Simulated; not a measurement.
# PbAsTe2, HSE06: a self-consistent calculation at fixed positions

Program: an electronic-structure code (development build), plane waves with its own PAW datasets. The cell is a known structure type with other elements put in, at an estimated volume. It was generated, and needn't be a real material.

## Input

Lengths are in Å, energies in eV and positions fractional. Keys for the starting density, mixing and convergence are left out.

```yaml
crystal:
  lattice:
    - [2.203058, 3.815804, 0.0]
    - [-2.203058, 3.815804, 0.0]
    - [-2.203058, 1.271932, 8.447392]
  atoms:
    - { symbol: Pb, position: [0.5, 0.0, 0.5] }
    - { symbol: As, position: [0.0, 0.0, 0.0] }
    - { symbol: Te, position: [0.26809, 0.46382, 0.80427] }
    - { symbol: Te, position: [0.73191, 0.53618, 0.19573] }
kpoints:
  mp_grid: { grid: [3, 3, 1], shift: [0, 0, 0] }
magnetization:
  spin_polarized: false
scf:
  occupations: { method: gaussian, width: 0.0726 }
hamiltonian:
  pseudopotentials: { kind: paw }
  xc: hse06
basis:
  ecutwfc: 420
```

## Result

The hybrid ran on the mesh above. Its free energy and density were then corrected to a 5×5×2 mesh, by adding the change that a PBE run showed between the two meshes.

- Free energy: -30735.4417 eV per cell, -7683.8604 eV per atom (its zero depends on the PAW datasets)
- Valence electrons: 61
- k-points at the start of the run: 4
- Spin: not polarised

Electrons near each atom are the smooth valence density's integral over a sphere (radii in Å: Pb 1.40, As 1.40, Te 1.40). The spheres may overlap, only waves up to 11 Å⁻¹ are summed, and the values aren't ionic charges.

| Atom | Electrons |
|---|---|
| Pb 1 | 11.75 |
| As 2 | 13.57 |
| Te 3 | 13.95 |
| Te 4 | 13.95 |

Long-wave Fourier components of the smooth valence density, as its integral over the cell times exp(-iG·r), in electrons:

| h k l | d, Å | Re | Im |
|---|---|---|---|
| 0 0 1 | 8.447 | 11.3 | 0.00 |
| 0 0 2 | 4.224 | 3.08 | 0.00 |
| 0 1 1 | 3.773 | -0.27 | 0.00 |
| 1 0 0 | 3.773 | -0.26 | 0.00 |
| 1 1 0 | 3.773 | -0.26 | 0.00 |
| 0 1 0 | 3.654 | -1.27 | 0.00 |
| 1 1 1 | 3.654 | -1.28 | 0.00 |
| 1 0 -1 | 3.654 | -1.28 | 0.00 |
| 0 1 2 | 3.269 | 36.5 | 0.00 |
| 1 0 1 | 3.269 | 36.5 | 0.00 |
| 1 1 -1 | 3.269 | 36.5 | 0.00 |
| 0 1 -1 | 3.049 | -7.71 | 0.00 |
| 1 0 -2 | 3.049 | -7.68 | 0.00 |
| 1 1 2 | 3.049 | -7.68 | 0.00 |

This state isn't known to be the ground state.
